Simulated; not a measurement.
# La2B4C4, revPBE: a self-consistent calculation at fixed positions

Program: an electronic-structure code (development build), plane waves with its own PAW datasets. The cell matches entry 1526157 of the Crystallography Open Database, at 1.014 times its volume per atom.

## Input

Lengths are in Å, energies in eV and positions fractional. Keys for the starting density, mixing and convergence are left out.

```yaml
crystal:
  lattice:
    - [5.426983, 0.0, 0.0]
    - [0.0, 5.426983, 0.0]
    - [0.0, 0.0, 3.977008]
  atoms:
    - { symbol: La, position: [0.0, 0.0, 0.0] }
    - { symbol: La, position: [0.5, 0.5, 0.0] }
    - { symbol: B, position: [0.3613, 0.8613, 0.5] }
    - { symbol: B, position: [0.1387, 0.3613, 0.5] }
    - { symbol: B, position: [0.6387, 0.1387, 0.5] }
    - { symbol: B, position: [0.8613, 0.6387, 0.5] }
    - { symbol: C, position: [0.1601, 0.6601, 0.5] }
    - { symbol: C, position: [0.3399, 0.1601, 0.5] }
    - { symbol: C, position: [0.8399, 0.3399, 0.5] }
    - { symbol: C, position: [0.6601, 0.8399, 0.5] }
kpoints:
  mp_grid: { grid: [4, 4, 5], shift: [0.0, 0.0, 0.5] }
magnetization:
  spin_polarized: false
scf:
  occupations: { method: fermi_dirac }
  lower_state_search: "off"
hamiltonian:
  pseudopotentials: { kind: paw }
  xc: revpbe
basis:
  ecutwfc: 420
```

## Result

- Free energy: -14152.5898 eV per cell, -1415.2590 eV per atom (its zero depends on the PAW datasets)
- Energy extrapolated to zero smearing: -14152.5591 eV per cell
- Valence electrons: 50
- k-points at the start of the run: 18
- Spin: not polarised

Electrons near each atom are the smooth valence density's integral over a sphere (radii in Å: La 1.40, B 1.15, C 1.06). The spheres may overlap, only waves up to 11 Å⁻¹ are summed, and the values aren't ionic charges.

| Atom | Electrons |
|---|---|
| La 1 | 8.29 |
| La 2 | 8.29 |
| B 3 | 3.69 |
| B 4 | 3.69 |
| B 5 | 3.69 |
| B 6 | 3.69 |
| C 7 | 4.24 |
| C 8 | 4.24 |
| C 9 | 4.24 |
| C 10 | 4.24 |

Long-wave Fourier components of the smooth valence density, as its integral over the cell times exp(-iG·r), in electrons:

| h k l | d, Å | Re | Im |
|---|---|---|---|
| 0 0 1 | 3.977 | -7.89 | 0.00 |
| 1 1 0 | 3.837 | 4.98 | 0.00 |
| 1 -1 0 | 3.837 | 4.98 | 0.00 |
| 1 1 1 | 2.761 | 11.4 | 0.00 |
| 1 1 -1 | 2.761 | 11.4 | 0.00 |
| 1 -1 1 | 2.761 | 11.4 | 0.00 |
| 1 -1 -1 | 2.761 | 11.4 | 0.00 |
| 0 2 0 | 2.713 | 1.92 | 0.00 |
| 2 0 0 | 2.713 | 1.92 | 0.00 |
| 1 2 0 | 2.427 | -2.87 | 0.00 |
| 1 -2 0 | 2.427 | 2.87 | 0.00 |
| 2 1 0 | 2.427 | 2.87 | 0.00 |
| 2 -1 0 | 2.427 | -2.87 | 0.00 |
| 0 2 1 | 2.241 | 7.60 | 0.00 |

This state isn't known to be the ground state.
